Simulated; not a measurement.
# Co2N4C2, PBEsol +U: a self-consistent calculation at fixed positions

Program: an electronic-structure code (development build), plane waves with its own PAW datasets. The cell matches entry 4307548 of the Crystallography Open Database, at 1.034 times its volume per atom.

## Input

Lengths are in Å, energies in eV and positions fractional. Keys for the starting density, mixing and convergence are left out.

```yaml
crystal:
  lattice:
    - [1.624409, 2.813555, 0.0]
    - [-1.624409, 2.813555, 0.0]
    - [0.0, 0.0, 9.495073]
  atoms:
    - { symbol: Co, position: [0.0, 0.0, 0.5], spin: 3.0 }
    - { symbol: Co, position: [0.0, 0.0, 0.0], spin: -3.0 }
    - { symbol: "N", position: [0.6667, 0.6666, 0.3805] }
    - { symbol: "N", position: [0.3334, 0.3333, 0.8805] }
    - { symbol: "N", position: [0.6667, 0.6666, 0.1195] }
    - { symbol: "N", position: [0.3333, 0.3333, 0.6195] }
    - { symbol: C, position: [0.6667, 0.6666, 0.25] }
    - { symbol: C, position: [0.3334, 0.3333, 0.75] }
kpoints:
  mp_grid: { grid: [6, 6, 2], shift: [0.0, 0.0, 0.5] }
magnetization:
  spin_polarized: true
scf:
  occupations: { method: gaussian, width: 0.2257 }
hamiltonian:
  pseudopotentials: { kind: paw }
  xc: pbesol
  hubbard:
    projectors: all-electron-ortho-atomic
    sites: [{ species: Co, l: d, u: 3.83, j: 0.47 }]
    double_counting: amf
basis:
  ecutwfc: 420
```

## Result

- Free energy: -12193.9779 eV per cell, -1524.2472 eV per atom (its zero depends on the PAW datasets)
- Energy extrapolated to zero smearing: -12193.9779 eV per cell
- Valence electrons: 62
- k-points at the start of the run: 36
- Spin: collinear
- Total spin moment of the cell: about 0.0 μB

Electrons near each atom are the smooth valence density's integral over a sphere (radii in Å: Co 1.39, N 1.02, C 1.06). The spheres may overlap, only waves up to 11 Å⁻¹ are summed, and the values aren't ionic charges. The spin moments are the program's own, from other spheres that don't overlap.

| Atom | Electrons | Spin moment, μB |
|---|---|---|
| Co 1 | 16.30 | 0.75 |
| Co 2 | 16.30 | -0.75 |
| N 3 | 5.32 | 0.00 |
| N 4 | 5.32 | 0.00 |
| N 5 | 5.32 | 0.00 |
| N 6 | 5.32 | 0.00 |
| C 7 | 5.14 | 0.00 |
| C 8 | 5.14 | 0.00 |

Long-wave Fourier components of the smooth valence density, as the integral over the cell of the density times exp(-iG·r), in electrons:

| h k l | d, Å | Re | Im |
|---|---|---|---|
| 0 0 2 | 4.747 | 24.6 | 0.00 |
| 0 1 0 | 2.814 | 15.6 | 0.00 |
| 1 0 0 | 2.814 | 15.7 | 0.00 |
| 1 1 0 | 2.814 | 15.7 | 0.00 |
| 0 1 1 | 2.698 | 10.6 | 0.00 |
| 0 1 -1 | 2.698 | -10.6 | 0.00 |
| 1 0 1 | 2.698 | 10.6 | 0.00 |
| 1 0 -1 | 2.698 | -10.6 | 0.00 |
| 1 1 1 | 2.698 | -10.6 | 0.00 |
| 1 1 -1 | 2.698 | 10.6 | 0.00 |
| 0 1 2 | 2.420 | 23.2 | 0.00 |
| 0 1 -2 | 2.420 | 23.2 | 0.00 |
| 1 0 2 | 2.420 | 23.3 | 0.00 |
| 1 0 -2 | 2.420 | 23.3 | 0.00 |

This state isn't known to be the ground state.
